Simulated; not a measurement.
# Pt7Li, a composed functional: a self-consistent calculation at fixed positions

Program: an electronic-structure code (development build), plane waves with its own PAW datasets. The cell is a crystal's, with a point defect. It was generated, and needn't be a real material.

## Input

Lengths are in Å, energies in eV and positions fractional. Keys for the starting density, mixing and convergence are left out.

```yaml
crystal:
  lattice:
    - [0.12522, 3.998365, 3.911514]
    - [3.807752, 0.045453, 3.991282]
    - [3.789746, 4.060127, 0.063459]
  atoms:
    - { symbol: Pt, position: [0.461553, 0.54103, 0.484674] }
    - { symbol: Pt, position: [0.995178, 0.002819, 0.988758] }
    - { symbol: Pt, position: [0.497627, 0.051438, 0.980928] }
    - { symbol: Pt, position: [0.506997, 0.0292, 0.480405] }
    - { symbol: Li, position: [0.029258, 0.465813, 0.511467] }
    - { symbol: Pt, position: [0.003496, 0.492185, 0.015279] }
    - { symbol: Pt, position: [0.522739, 0.499333, 0.987664] }
    - { symbol: Pt, position: [0.999493, 0.975517, 0.499571] }
kpoints:
  mp_grid: { grid: [3, 2, 2], shift: [0, 0, 0] }
magnetization:
  spin_polarized: false
scf:
  occupations: { method: fermi_dirac }
hamiltonian:
  pseudopotentials: { kind: paw }
  xc:
    exchange: pbe
    correlation: pbe
    exx: { coeff: 0.335, omega: 0.277 }
basis:
  ecutwfc: 420
```

## Result

The hybrid ran on the mesh above. Its free energy and density were then corrected to a 4×4×4 mesh, by adding the change that a PBE run showed between the two meshes.

- Free energy: -87887.4696 eV per cell, -10985.9337 eV per atom (its zero depends on the PAW datasets)
- Valence electrons: 129
- k-points at the start of the run: 8
- Spin: not polarised

Electrons near each atom are the smooth valence density's integral over a sphere (radii in Å: Pt 1.40, Li 1.40). The spheres may overlap, only waves up to 11 Å⁻¹ are summed, and the values aren't ionic charges.

| Atom | Electrons |
|---|---|
| Pt 1 | 17.23 |
| Pt 2 | 17.16 |
| Pt 3 | 17.23 |
| Pt 4 | 17.14 |
| Li 5 | 3.24 |
| Pt 6 | 17.16 |
| Pt 7 | 17.14 |
| Pt 8 | 17.21 |

Long-wave Fourier components of the smooth valence density, as its integral over the cell times exp(-iG·r), in electrons:

| h k l | d, Å | Re | Im |
|---|---|---|---|
| 1 1 1 | 4.576 | -11.6 | -1.04 |
| 0 1 0 | 4.504 | 11.2 | -2.82 |
| 0 0 1 | 4.472 | 11.8 | -0.54 |
| 1 0 0 | 4.378 | -11.2 | -1.23 |
| 1 0 1 | 4.005 | 10.5 | 4.86 |
| 1 1 0 | 3.917 | 11.7 | 6.76 |
| 0 1 1 | 3.733 | -11.0 | -5.35 |
| 0 1 -1 | 2.808 | -9.40 | -7.46 |
| 2 1 1 | 2.794 | -8.66 | 5.02 |
| 1 1 2 | 2.770 | 8.03 | 7.44 |
| 1 2 1 | 2.755 | 9.45 | -2.08 |
| 1 -1 0 | 2.694 | 7.41 | -0.94 |
| 1 0 -1 | 2.653 | 7.86 | 3.41 |
| 2 1 2 | 2.419 | 7.66 | 1.99 |

This state isn't known to be the ground state.
